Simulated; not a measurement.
# In2Nb2O8, a composed functional: a self-consistent calculation at fixed positions

Program: an electronic-structure code (development build), plane waves with its own PAW datasets. The cell is strained, with displaced atoms. It was generated, and needn't be a real material.

## Input

Lengths are in Å, energies in eV and positions fractional. Keys for the starting density, mixing and convergence are left out.

```yaml
crystal:
  lattice:
    - [5.120672, 0.000361, 0.002963]
    - [0.000405, 5.747688, -0.000948]
    - [-0.092142, -0.000801, 4.809805]
  atoms:
    - { symbol: In, position: [0.257735, 0.322629, 0.506725] }
    - { symbol: In, position: [0.765491, 0.703989, 0.502113] }
    - { symbol: Nb, position: [0.219347, 0.850198, 0.9744] }
    - { symbol: Nb, position: [0.743832, 0.165825, 0.011646] }
    - { symbol: O, position: [0.897136, 0.402878, 0.228042] }
    - { symbol: O, position: [0.567465, 0.371353, 0.732029] }
    - { symbol: O, position: [0.09827, 0.631762, 0.739358] }
    - { symbol: O, position: [0.379913, 0.61862, 0.261524] }
    - { symbol: O, position: [0.449437, 0.086255, 0.260384] }
    - { symbol: O, position: [0.044862, 0.100257, 0.823637] }
    - { symbol: O, position: [0.554449, 0.924441, 0.79705] }
    - { symbol: O, position: [0.943091, 0.916835, 0.228524] }
kpoints:
  mp_grid: { grid: [4, 3, 4], shift: [0.5, 0.0, 0.0] }
magnetization:
  spin_polarized: false
scf:
  occupations: { method: gaussian, width: 0.0108 }
  lower_state_search: "off"
hamiltonian:
  pseudopotentials: { kind: paw }
  xc: { exchange: r2scan, correlation: pbesol }
basis:
  ecutwfc: 500
```

## Result

- Free energy: -24949.8994 eV per cell, -2079.1583 eV per atom (its zero depends on the PAW datasets)
- Energy extrapolated to zero smearing: -24949.8994 eV per cell
- Valence electrons: 100
- k-points at the start of the run: 24
- Spin: not polarised

Electrons near each atom are the smooth valence density's integral over a sphere (radii in Å: In 1.40, Nb 1.40, O 0.95). The spheres may overlap, only waves up to 11 Å⁻¹ are summed, and the values aren't ionic charges.

| Atom | Electrons |
|---|---|
| In 1 | 11.70 |
| In 2 | 11.48 |
| Nb 3 | 12.44 |
| Nb 4 | 12.35 |
| O 5 | 5.78 |
| O 6 | 5.82 |
| O 7 | 5.89 |
| O 8 | 5.71 |
| O 9 | 5.82 |
| O 10 | 6.02 |
| O 11 | 5.87 |
| O 12 | 5.93 |

Long-wave Fourier components of the smooth valence density, as its integral over the cell times exp(-iG·r), in electrons:

| h k l | d, Å | Re | Im |
|---|---|---|---|
| 0 1 0 | 5.748 | 6.17 | -0.09 |
| 1 0 0 | 5.120 | 1.65 | -0.75 |
| 0 0 1 | 4.810 | 2.60 | 0.46 |
| 1 1 0 | 3.823 | 1.88 | 6.10 |
| 1 -1 0 | 3.823 | -1.50 | -2.19 |
| 0 1 -1 | 3.689 | 19.1 | -2.13 |
| 0 1 1 | 3.688 | 18.1 | -1.18 |
| 1 0 -1 | 3.538 | 1.35 | 1.74 |
| 1 0 1 | 3.474 | 5.61 | 0.40 |
| 1 1 -1 | 3.014 | 26.7 | -4.29 |
| 1 -1 -1 | 3.013 | -24.6 | -0.53 |
| 1 -1 1 | 2.973 | -20.7 | 0.89 |
| 1 1 1 | 2.973 | 23.1 | -3.47 |
| 0 2 0 | 2.874 | -6.02 | 1.37 |

This state isn't known to be the ground state.
